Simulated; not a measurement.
# Rb, PBE: a self-consistent calculation at fixed positions

Program: an electronic-structure code (development build), plane waves with its own PAW datasets. The cell is a known structure type with other elements put in, then strained and with its atoms displaced. It was generated, and needn't be a real material.

## Input

Lengths are in Å, energies in eV and positions fractional. Keys for the starting density, mixing and convergence are left out.

```yaml
crystal:
  lattice:
    - [-2.855843, 2.882529, 2.854133]
    - [2.896085, -2.863535, 2.875381]
    - [2.865188, 2.87288, -2.835139]
  atoms:
    - { symbol: Rb, position: [0.077612, 0.950961, 0.905553] }
kpoints:
  mp_grid: { grid: [5, 5, 5], shift: [0.0, 0.5, 0.0] }
magnetization:
  spin_polarized: false
scf:
  occupations: { method: fermi_dirac }
  lower_state_search: "off"
hamiltonian:
  pseudopotentials: { kind: paw }
  xc: pbe
basis:
  ecutwfc: 420
```

## Result

- Free energy: -3267.3636 eV per cell, -3267.3636 eV per atom (its zero depends on the PAW datasets)
- Energy extrapolated to zero smearing: -3267.3478 eV per cell
- Valence electrons: 9
- k-points at the start of the run: 63
- Spin: not polarised

Electrons near each atom are the smooth valence density's integral over a sphere (radii in Å: Rb 1.40). The spheres may overlap, only waves up to 11 Å⁻¹ are summed, and the values aren't ionic charges.

| Atom | Electrons |
|---|---|
| Rb 1 | 7.43 |

Long-wave Fourier components of the smooth valence density, as its integral over the cell times exp(-iG·r), in electrons:

| h k l | d, Å | Re | Im |
|---|---|---|---|
| 0 1 0 | 4.091 | 5.35 | 1.70 |
| 0 0 1 | 4.078 | 4.64 | 3.13 |
| 1 0 0 | 4.074 | 4.94 | -2.62 |
| 1 -1 0 | 4.065 | 3.91 | -3.99 |
| 0 1 -1 | 4.047 | 5.34 | -1.57 |
| 1 0 -1 | 4.034 | 2.61 | -4.90 |
| 1 -1 -1 | 2.880 | 0.72 | -3.90 |
| 1 -1 1 | 2.878 | 3.88 | -0.80 |
| 1 1 -1 | 2.865 | 2.82 | -2.75 |
| 0 1 1 | 2.365 | 1.76 | 2.23 |
| 1 0 1 | 2.361 | 2.81 | 0.30 |
| 1 1 0 | 2.360 | 2.78 | -0.51 |
| 1 -2 0 | 2.355 | 1.27 | -2.51 |
| 0 2 -1 | 2.347 | 2.79 | 0.06 |

This state isn't known to be the ground state.
